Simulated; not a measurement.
# Re4O8, a composed functional: a self-consistent calculation at fixed positions

Program: an electronic-structure code (development build), plane waves with its own PAW datasets. The cell is strained, with displaced atoms. It was generated, and needn't be a real material.

## Input

Lengths are in Å, energies in eV and positions fractional. Keys for the starting density, mixing and convergence are left out.

```yaml
crystal:
  lattice:
    - [4.701507, 0.004195, 0.0006]
    - [0.004923, 5.486645, 0.010106]
    - [0.000574, 0.008239, 4.469002]
  atoms:
    - { symbol: Re, position: [0.985161, 0.097162, 0.241892] }
    - { symbol: Re, position: [0.504365, 0.400526, 0.758738] }
    - { symbol: Re, position: [0.001792, 0.897306, 0.754592] }
    - { symbol: Re, position: [0.505431, 0.609138, 0.254859] }
    - { symbol: O, position: [0.25239, 0.362146, 0.122507] }
    - { symbol: O, position: [0.240086, 0.129486, 0.619383] }
    - { symbol: O, position: [0.748242, 0.132668, 0.869949] }
    - { symbol: O, position: [0.742389, 0.367033, 0.378914] }
    - { symbol: O, position: [0.753069, 0.640224, 0.86511] }
    - { symbol: O, position: [0.749764, 0.850369, 0.397636] }
    - { symbol: O, position: [0.251219, 0.864518, 0.122563] }
    - { symbol: O, position: [0.255235, 0.635336, 0.624956] }
kpoints:
  mp_grid: { grid: [4, 4, 4], shift: [0.5, 0.0, 0.0] }
magnetization:
  spin_polarized: false
scf:
  occupations: { method: methfessel_paxton, width: 0.0206 }
  lower_state_search: "off"
hamiltonian:
  pseudopotentials: { kind: paw }
  xc: { exchange: r2scan, correlation: pbesol }
basis:
  ecutwfc: 500
```

## Result

- Free energy: -48129.8390 eV per cell, -4010.8199 eV per atom (its zero depends on the PAW datasets)
- Energy extrapolated to zero smearing: -48129.8391 eV per cell
- Valence electrons: 108
- k-points at the start of the run: 32
- Spin: not polarised

Electrons near each atom are the smooth valence density's integral over a sphere (radii in Å: Re 1.40, O 0.95). The spheres may overlap, only waves up to 11 Å⁻¹ are summed, and the values aren't ionic charges.

| Atom | Electrons |
|---|---|
| Re 1 | 14.88 |
| Re 2 | 15.03 |
| Re 3 | 15.30 |
| Re 4 | 15.10 |
| O 5 | 5.93 |
| O 6 | 5.97 |
| O 7 | 6.02 |
| O 8 | 6.00 |
| O 9 | 6.01 |
| O 10 | 6.02 |
| O 11 | 5.98 |
| O 12 | 5.99 |

Long-wave Fourier components of the smooth valence density, as the integral over the cell of the density times exp(-iG·r), in electrons:

| h k l | d, Å | Re | Im |
|---|---|---|---|
| 0 1 0 | 5.487 | 0.36 | 1.52 |
| 1 0 0 | 4.702 | -0.21 | 1.59 |
| 0 0 1 | 4.469 | 0.21 | 0.95 |
| 1 1 0 | 3.573 | 30.9 | -0.43 |
| 1 -1 0 | 3.567 | 30.7 | 0.00 |
| 0 1 1 | 3.471 | 0.41 | -1.10 |
| 0 1 -1 | 3.459 | 0.66 | -1.15 |
| 1 0 1 | 3.240 | 0.57 | -0.40 |
| 1 0 -1 | 3.239 | 0.46 | -1.15 |
| 1 1 1 | 2.794 | -16.7 | 0.87 |
| 1 -1 -1 | 2.791 | -17.7 | -0.44 |
| 1 1 -1 | 2.787 | 18.3 | 0.86 |
| 1 -1 1 | 2.785 | 17.5 | 0.17 |
| 0 2 0 | 2.743 | 3.83 | -0.26 |

This state isn't known to be the ground state.
